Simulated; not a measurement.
# EuCl, a composed functional: a self-consistent calculation at fixed positions

Program: an electronic-structure code (development build), plane waves with its own PAW datasets. The cell is a known structure type with other elements put in, then strained and with its atoms displaced. It was generated, and needn't be a real material.

## Input

Lengths are in Å, energies in eV and positions fractional. Keys for the starting density, mixing and convergence are left out.

```yaml
crystal:
  lattice:
    - [0.033266, 2.978642, 2.951645]
    - [3.115164, 0.0655, 2.919411]
    - [3.165442, 2.996685, 0.015223]
  atoms:
    - { symbol: Eu, position: [0.058853, 0.035768, 0.915319], spin: 7.0 }
    - { symbol: Cl, position: [0.484636, 0.562842, 0.47022] }
kpoints:
  mp_grid: { grid: [5, 5, 5], shift: [0, 0, 0] }
magnetization:
  spin_polarized: true
scf:
  occupations: { method: gaussian, width: 0.1242 }
hamiltonian:
  pseudopotentials: { kind: paw }
  xc: { exchange: pbesol, correlation: pbesol, exx: { coeff: 0.343 } }
basis:
  ecutwfc: 420
```

## Result

- Free energy: -9777.1941 eV per cell, -4888.5971 eV per atom (its zero depends on the PAW datasets)
- Energy extrapolated to zero smearing: -9777.1941 eV per cell
- Valence electrons: 24
- k-points at the start of the run: 63
- Spin: collinear
- Total spin moment of the cell: about 7.7 μB

Electrons near each atom are the smooth valence density's integral over a sphere (radii in Å: Eu 1.40, Cl 1.28). The spheres may overlap, only waves up to 11 Å⁻¹ are summed, and the values aren't ionic charges. The spin moments are the program's own, from other spheres that don't overlap.

| Atom | Electrons | Spin moment, μB |
|---|---|---|
| Eu 1 | 14.92 | 7.01 |
| Cl 2 | 6.29 | 0.02 |

Long-wave Fourier components of the smooth valence density, as its integral over the cell times exp(-iG·r), in electrons:

| h k l | d, Å | Re | Im |
|---|---|---|---|
| 1 1 1 | 3.506 | 6.86 | -0.22 |
| 0 0 1 | 3.480 | 5.37 | 4.83 |
| 1 0 0 | 3.457 | 6.07 | -4.39 |
| 0 1 0 | 3.406 | 6.79 | -0.83 |
| 0 1 1 | 3.123 | 13.3 | 2.32 |
| 1 0 1 | 2.954 | 12.8 | 2.52 |
| 1 1 0 | 2.928 | 11.2 | -6.36 |
| 1 1 2 | 2.176 | 7.99 | 3.26 |
| 1 0 -1 | 2.142 | 5.94 | -5.45 |
| 1 2 1 | 2.129 | 7.92 | -2.73 |
| 1 -1 0 | 2.117 | 8.06 | -0.16 |
| 2 1 1 | 2.096 | 7.58 | -2.76 |
| 0 1 -1 | 2.063 | 5.94 | -5.23 |
| 0 1 2 | 1.876 | 2.61 | 4.08 |

A later search on this cell and these settings reached a state 38 meV per atom lower, so the state above isn't the ground state.
